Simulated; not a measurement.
# YGe2Al2, a composed functional: a self-consistent calculation at fixed positions

Program: an electronic-structure code (development build), plane waves with its own PAW datasets. The cell matches entry 1537030 of the Crystallography Open Database, at 1.039 times its volume per atom.

## Input

Lengths are in Å, energies in eV and positions fractional. Keys for the starting density, mixing and convergence are left out.

```yaml
crystal:
  lattice:
    - [4.25952, 0.0, 0.0]
    - [-2.12976, 3.688855, 0.0]
    - [0.0, 0.0, 6.785855]
  atoms:
    - { symbol: "Y", position: [0.0, 0.0, 0.0] }
    - { symbol: Ge, position: [0.3333, 0.6667, 0.2573] }
    - { symbol: Ge, position: [0.6667, 0.3333, 0.7427] }
    - { symbol: Al, position: [0.3333, 0.6667, 0.642] }
    - { symbol: Al, position: [0.6667, 0.3333, 0.358] }
kpoints:
  mp_grid: { grid: [3, 3, 2], shift: [0, 0, 0] }
magnetization:
  spin_polarized: false
scf:
  occupations: { method: gaussian, width: 0.182 }
hamiltonian:
  pseudopotentials: { kind: paw }
  xc:
    exchange: pbe
    correlation: pbe
    exx: { coeff: 0.143, omega: 0.339 }
basis:
  ecutwfc: 420
```

## Result

The hybrid ran on the mesh above. Its free energy and density were then corrected to a 5×5×3 mesh, by adding the change that a PBE run showed between the two meshes.

- Free energy: -13518.6600 eV per cell, -2703.7320 eV per atom (its zero depends on the PAW datasets)
- Valence electrons: 45
- k-points at the start of the run: 8
- Spin: not polarised

Electrons near each atom are the smooth valence density's integral over a sphere (radii in Å: Y 1.40, Ge 1.40, Al 1.40). The spheres may overlap, only waves up to 11 Å⁻¹ are summed, and the values aren't ionic charges.

| Atom | Electrons |
|---|---|
| Y 1 | 8.83 |
| Ge 2 | 13.20 |
| Ge 3 | 13.20 |
| Al 4 | 2.16 |
| Al 5 | 2.16 |

Long-wave Fourier components of the smooth valence density, as its integral over the cell times exp(-iG·r), in electrons:

| h k l | d, Å | Re | Im |
|---|---|---|---|
| 0 0 1 | 6.786 | 5.26 | 0.00 |
| 0 1 0 | 3.689 | -5.35 | 0.00 |
| 1 0 0 | 3.689 | -5.35 | 0.00 |
| 1 -1 0 | 3.689 | -5.37 | 0.00 |
| 0 0 2 | 3.393 | -15.2 | 0.00 |
| 0 1 1 | 3.241 | 23.2 | 0.00 |
| 0 1 -1 | 3.241 | -10.2 | 0.00 |
| 1 0 1 | 3.241 | -10.2 | 0.00 |
| 1 0 -1 | 3.241 | 23.2 | 0.00 |
| 1 -1 1 | 3.241 | 23.2 | 0.00 |
| 1 -1 -1 | 3.241 | -10.2 | 0.00 |
| 0 1 2 | 2.497 | 11.5 | 0.00 |
| 0 1 -2 | 2.497 | 13.9 | 0.00 |
| 1 0 2 | 2.497 | 13.9 | 0.00 |

This state isn't known to be the ground state.
